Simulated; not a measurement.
# Si2Tm2Cu2, PBE: a self-consistent calculation at fixed positions

Program: an electronic-structure code (development build), plane waves with its own PAW datasets. The cell is strained, with displaced atoms. It was generated, and needn't be a real material.

## Input

Lengths are in Å, energies in eV and positions fractional. Keys for the starting density, mixing and convergence are left out.

```yaml
crystal:
  lattice:
    - [4.177883, -0.030342, 0.006549]
    - [-2.115219, 3.587508, -0.005865]
    - [0.011362, -0.005189, 7.245701]
  atoms:
    - { symbol: Si, position: [0.328006, 0.6934, 0.750064] }
    - { symbol: Si, position: [0.634511, 0.331182, 0.226469] }
    - { symbol: Tm, position: [0.999079, 0.959315, 0.013841] }
    - { symbol: Tm, position: [0.01619, 0.034684, 0.519229] }
    - { symbol: Cu, position: [0.338417, 0.656904, 0.255893] }
    - { symbol: Cu, position: [0.634842, 0.3639, 0.759618] }
kpoints:
  mp_grid: { grid: [5, 5, 3], shift: [0.5, 0.0, 0.0] }
magnetization:
  spin_polarized: false
scf:
  occupations: { method: fermi_dirac }
  lower_state_search: "off"
hamiltonian:
  pseudopotentials: { kind: paw }
  xc: pbe
basis:
  ecutwfc: 420
```

## Result

- Free energy: -40347.4346 eV per cell, -6724.5724 eV per atom (its zero depends on the PAW datasets)
- Energy extrapolated to zero smearing: -40347.0437 eV per cell
- Valence electrons: 92
- k-points at the start of the run: 38
- Spin: not polarised

Electrons near each atom are the smooth valence density's integral over a sphere (radii in Å: Si 1.40, Tm 1.40, Cu 1.40). The spheres may overlap, only waves up to 11 Å⁻¹ are summed, and the values aren't ionic charges.

| Atom | Electrons |
|---|---|
| Si 1 | 3.49 |
| Si 2 | 3.50 |
| Tm 3 | 20.98 |
| Tm 4 | 20.91 |
| Cu 5 | 18.78 |
| Cu 6 | 18.79 |

Long-wave Fourier components of the smooth valence density, as its integral over the cell times exp(-iG·r), in electrons:

| h k l | d, Å | Re | Im |
|---|---|---|---|
| 0 0 1 | 7.246 | 1.00 | 0.73 |
| 1 -1 0 | 3.629 | 23.8 | -3.96 |
| 0 0 2 | 3.623 | -0.62 | -4.68 |
| 1 0 0 | 3.583 | 13.9 | -3.48 |
| 0 1 0 | 3.572 | 13.3 | 2.00 |
| 1 -1 1 | 3.249 | 25.4 | -3.17 |
| 1 -1 -1 | 3.241 | -26.0 | -12.0 |
| 1 0 1 | 3.215 | -21.9 | 1.85 |
| 1 0 -1 | 3.210 | 21.3 | 4.27 |
| 0 1 -1 | 3.206 | -22.6 | 7.11 |
| 0 1 1 | 3.202 | 21.7 | 5.48 |
| 1 -1 2 | 2.568 | 35.6 | -7.07 |
| 1 -1 -2 | 2.560 | 34.8 | 5.63 |
| 1 0 2 | 2.550 | 43.6 | -7.11 |

This state isn't known to be the ground state.
